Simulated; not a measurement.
# Ir6B4Ce2, a composed functional: a self-consistent calculation at fixed positions

Program: an electronic-structure code (development build), plane waves with its own PAW datasets. The cell is a slab in vacuum. It was generated, and needn't be a real material.

## Input

Lengths are in Å, energies in eV and positions fractional. Keys for the starting density, mixing and convergence are left out.

```yaml
crystal:
  lattice:
    - [6.105629, 0.0, 0.0]
    - [-1.112608, -6.434391, 0.0]
    - [0.0, 0.0, 20.23713636]
  atoms:
    - { symbol: Ir, position: [0.667833, 0.725786, 0.47264112] }
    - { symbol: Ir, position: [0.973027, 0.994537, 0.5799801] }
    - { symbol: Ir, position: [0.59141, 0.079264, 0.42443093] }
    - { symbol: Ir, position: [0.807243, 0.353805, 0.53326743] }
    - { symbol: Ir, position: [0.042119, 0.530133, 0.42530116] }
    - { symbol: Ir, position: [0.361889, 0.852376, 0.51830719] }
    - { symbol: B, position: [0.72799, 0.42425, 0.42090843] }
    - { symbol: B, position: [0.029656, 0.686478, 0.51654844] }
    - { symbol: B, position: [0.404284, 0.737148, 0.4200199] }
    - { symbol: B, position: [0.646238, 0.011518, 0.53558193] }
    - { symbol: Ce, position: [0.060248, 0.081834, 0.42123622] }
    - { symbol: Ce, position: [0.354902, 0.356503, 0.53113596] }
kpoints:
  mp_grid: { grid: [3, 3, 1], shift: [0.0, 0.5, 0.0] }
magnetization:
  spin_polarized: false
scf:
  occupations: { method: fermi_dirac }
  lower_state_search: "off"
hamiltonian:
  pseudopotentials: { kind: paw }
  xc:
    exchange: { pbe: { weight: 1.0, kappa: 0.879, mu: 0.1893 } }
    correlation: { pbe: { weight: 1.0, beta: 0.0672 } }
efield:
  axis: 3
  dipole_correction: true
  amplitude: -0.231
basis:
  ecutwfc: 420
```

## Result

- Free energy: -85045.0646 eV per cell, -7087.0887 eV per atom (its zero depends on the PAW datasets)
- Energy extrapolated to zero smearing: -85044.8065 eV per cell
- Valence electrons: 138
- k-points at the start of the run: 5
- Spin: not polarised

Electrons near each atom are the smooth valence density's integral over a sphere (radii in Å: Ir 1.40, B 1.15, Ce 1.40). The spheres may overlap, only waves up to 11 Å⁻¹ are summed, and the values aren't ionic charges.

| Atom | Electrons |
|---|---|
| Ir 1 | 16.44 |
| Ir 2 | 15.71 |
| Ir 3 | 16.04 |
| Ir 4 | 15.92 |
| Ir 5 | 16.19 |
| Ir 6 | 16.55 |
| B 7 | 2.94 |
| B 8 | 2.81 |
| B 9 | 2.95 |
| B 10 | 3.20 |
| Ce 11 | 9.33 |
| Ce 12 | 9.35 |

Long-wave Fourier components of the smooth valence density, as its integral over the cell times exp(-iG·r), in electrons:

| h k l | d, Å | Re | Im |
|---|---|---|---|
| 0 0 1 | 20.237 | -127 | -9.71 |
| 0 0 2 | 10.119 | 97.6 | 15.5 |
| 0 0 3 | 6.746 | -59.2 | -15.3 |
| 0 1 0 | 6.434 | 12.4 | 2.57 |
| 0 1 1 | 6.132 | -9.07 | 0.72 |
| 0 1 -1 | 6.132 | -11.3 | -7.67 |
| 1 0 0 | 6.016 | 6.08 | 14.1 |
| 1 0 1 | 5.767 | -2.38 | -9.55 |
| 1 0 -1 | 5.767 | -4.82 | -16.8 |
| 0 1 2 | 5.430 | 1.65 | -1.16 |
| 0 1 -2 | 5.430 | 7.02 | 12.8 |
| 1 0 2 | 5.171 | -5.34 | 4.39 |
| 1 0 -2 | 5.171 | -0.41 | 16.6 |
| 0 0 4 | 5.059 | 22.3 | 9.47 |

This state isn't known to be the ground state.
